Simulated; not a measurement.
# Pd8Gd4, PBE +U: a self-consistent calculation at fixed positions

Program: an electronic-structure code (development build), plane waves with its own PAW datasets. The cell is strained, with displaced atoms. It was generated, and needn't be a real material.

## Input

Lengths are in Å, energies in eV and positions fractional. Keys for the starting density, mixing and convergence are left out.

```yaml
crystal:
  lattice:
    - [-2.210579, 2.226162, 5.007582]
    - [5.969275, 1.9033, 4.866995]
    - [1.887717, 6.208726, -4.946769]
  atoms:
    - { symbol: Pd, position: [0.049474, 0.131841, 0.638114], spin: 1.0 }
    - { symbol: Pd, position: [0.553954, 0.594688, 0.565493], spin: 1.0 }
    - { symbol: Pd, position: [0.501618, 0.109127, 0.129031], spin: 1.0 }
    - { symbol: Pd, position: [0.010751, 0.626822, 0.128068], spin: 1.0 }
    - { symbol: Pd, position: [0.000957, 0.357554, 0.90396], spin: 1.0 }
    - { symbol: Pd, position: [0.502344, 0.872197, 0.882135], spin: 1.0 }
    - { symbol: Pd, position: [0.547977, 0.341664, 0.352993], spin: 1.0 }
    - { symbol: Pd, position: [0.022215, 0.920948, 0.444431], spin: 1.0 }
    - { symbol: Gd, position: [0.005188, 0.02642, 0.039367], spin: 7.0 }
    - { symbol: Gd, position: [0.491064, 0.472753, 0.947279], spin: 7.0 }
    - { symbol: Gd, position: [0.49865, 0.011633, 0.503611], spin: 7.0 }
    - { symbol: Gd, position: [0.998982, 0.502079, 0.507775], spin: 7.0 }
kpoints:
  mp_grid: { grid: [4, 3, 3], shift: [0.5, 0.5, 0.0] }
magnetization:
  spin_polarized: true
scf:
  occupations: { method: methfessel_paxton, width: 0.055 }
hamiltonian:
  pseudopotentials: { kind: paw }
  xc: pbe
  hubbard:
    sites: [{ species: Gd, l: f, u_eff: 3.44 }]
    projectors: all-electron-ortho-atomic
basis:
  ecutwfc: 420
```

## Result

- Free energy: -93112.3463 eV per cell, -7759.3622 eV per atom (its zero depends on the PAW datasets)
- Energy extrapolated to zero smearing: -93112.3466 eV per cell
- Valence electrons: 216
- k-points at the start of the run: 18
- Spin: collinear

Electrons near each atom are the smooth valence density's integral over a sphere (radii in Å: Pd 1.40, Gd 1.40). The spheres may overlap, only waves up to 11 Å⁻¹ are summed, and the values aren't ionic charges. The spin moments are the program's own, from other spheres that don't overlap.

| Atom | Electrons | Spin moment, μB |
|---|---|---|
| Pd 1 | 17.31 | -0.04 |
| Pd 2 | 17.13 | -0.03 |
| Pd 3 | 17.17 | -0.04 |
| Pd 4 | 17.00 | -0.03 |
| Pd 5 | 17.15 | -0.04 |
| Pd 6 | 17.04 | -0.03 |
| Pd 7 | 17.14 | -0.03 |
| Pd 8 | 17.25 | -0.04 |
| Gd 9 | 15.50 | 7.07 |
| Gd 10 | 15.48 | 7.14 |
| Gd 11 | 15.52 | 7.09 |
| Gd 12 | 15.56 | 7.04 |

Long-wave Fourier components of the smooth valence density, as its integral over the cell times exp(-iG·r), in electrons:

| h k l | d, Å | Re | Im |
|---|---|---|---|
| 0 0 1 | 7.711 | -4.05 | -0.62 |
| 0 1 0 | 7.457 | 5.42 | -15.0 |
| 0 1 1 | 5.644 | -3.85 | -7.12 |
| 1 0 0 | 5.274 | 0.68 | 0.86 |
| 1 1 0 | 5.229 | -1.23 | -11.2 |
| 1 0 -1 | 5.220 | -3.75 | -6.70 |
| 0 1 -1 | 5.116 | 0.55 | -1.58 |
| 1 1 -1 | 4.955 | -62.3 | 8.49 |
| 1 1 1 | 3.891 | 38.3 | 2.61 |
| 0 0 2 | 3.855 | 64.0 | -2.56 |
| 1 -1 -1 | 3.817 | 31.5 | 1.84 |
| 1 0 1 | 3.811 | 3.51 | -1.10 |
| 1 0 -2 | 3.751 | 12.0 | 22.2 |
| 1 -1 0 | 3.745 | 0.90 | -9.02 |

This state isn't known to be the ground state.
